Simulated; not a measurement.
# Ti4Ca2O8, a composed functional +U: a self-consistent calculation at fixed positions

Program: an electronic-structure code (development build), plane waves with its own PAW datasets. The cell matches entry 1008077 of the Crystallography Open Database, at 1.000 times its volume per atom.

## Input

Lengths are in Å, energies in eV and positions fractional. Keys for the starting density, mixing and convergence are left out.

```yaml
crystal:
  lattice:
    - [0.0, 0.0, 3.13588]
    - [0.0, -9.975617, 0.0]
    - [4.863313, 0.0, 1.56794]
  atoms:
    - { symbol: Ti, position: [0.874, 0.935, 0.252] }
    - { symbol: Ti, position: [0.126, 0.065, 0.748] }
    - { symbol: Ti, position: [0.874, 0.565, 0.252] }
    - { symbol: Ti, position: [0.126, 0.435, 0.748] }
    - { symbol: Ca, position: [0.616, 0.75, 0.768] }
    - { symbol: Ca, position: [0.384, 0.25, 0.232] }
    - { symbol: O, position: [0.5, 0.0, 0.0] }
    - { symbol: O, position: [0.5, 0.5, 0.0] }
    - { symbol: O, position: [0.94, 0.75, 0.12] }
    - { symbol: O, position: [0.06, 0.25, 0.88] }
    - { symbol: O, position: [0.764, 0.1, 0.472] }
    - { symbol: O, position: [0.236, 0.9, 0.528] }
    - { symbol: O, position: [0.764, 0.4, 0.472] }
    - { symbol: O, position: [0.236, 0.6, 0.528] }
kpoints:
  mp_grid: { grid: [6, 2, 4], shift: [0.5, 0.0, 0.5] }
magnetization:
  spin_polarized: false
scf:
  occupations: { method: fermi_dirac }
  lower_state_search: "off"
hamiltonian:
  pseudopotentials: { kind: paw }
  xc: { exchange: { pbe: 0.86, rpw86: 0.14 }, correlation: pbesol }
  hubbard:
    projectors: all-electron-ortho-atomic
    sites: [{ species: Ti, l: d, u_eff: 2.41 }]
basis:
  ecutwfc: 420
```

## Result

- Free energy: -18240.5810 eV per cell, -1302.8986 eV per atom (its zero depends on the PAW datasets)
- Energy extrapolated to zero smearing: -18240.4961 eV per cell
- Valence electrons: 116
- k-points at the start of the run: 24
- Spin: not polarised

Electrons near each atom are the smooth valence density's integral over a sphere (radii in Å: Ti 1.40, Ca 1.40, O 0.95). The spheres may overlap, only waves up to 11 Å⁻¹ are summed, and the values aren't ionic charges.

| Atom | Electrons |
|---|---|
| Ti 1 | 11.61 |
| Ti 2 | 11.61 |
| Ti 3 | 11.61 |
| Ti 4 | 11.61 |
| Ca 5 | 8.66 |
| Ca 6 | 8.66 |
| O 7 | 5.76 |
| O 8 | 5.76 |
| O 9 | 5.78 |
| O 10 | 5.78 |
| O 11 | 5.79 |
| O 12 | 5.79 |
| O 13 | 5.79 |
| O 14 | 5.79 |

Eigenvalues of the Hubbard occupation matrices (for one spin):

- Ti 1 3d: 0.13 0.20 0.20 0.25 0.46
- Ti 2 3d: 0.13 0.20 0.20 0.25 0.46
- Ti 3 3d: 0.13 0.20 0.20 0.25 0.46
- Ti 4 3d: 0.13 0.20 0.20 0.25 0.46

Long-wave Fourier components of the smooth valence density, as its integral over the cell times exp(-iG·r), in electrons:

| h k l | d, Å | Re | Im |
|---|---|---|---|
| 0 2 0 | 4.988 | 17.6 | 0.00 |
| 0 0 1 | 4.863 | -1.41 | 0.00 |
| 0 1 1 | 4.372 | 5.11 | 0.00 |
| 0 1 -1 | 4.372 | -5.11 | 0.00 |
| 0 2 1 | 3.482 | -4.96 | 0.00 |
| 0 2 -1 | 3.482 | -4.96 | 0.00 |
| 1 0 0 | 2.985 | 13.0 | 0.00 |
| 1 0 1 | 2.985 | 13.0 | 0.00 |
| 1 1 0 | 2.859 | -7.97 | 0.00 |
| 1 1 1 | 2.859 | 7.97 | 0.00 |
| 1 -1 0 | 2.859 | 7.97 | 0.00 |
| 1 -1 1 | 2.859 | -7.97 | 0.00 |
| 0 3 1 | 2.745 | 27.1 | 0.00 |
| 0 3 -1 | 2.745 | -27.1 | 0.00 |

This state isn't known to be the ground state.
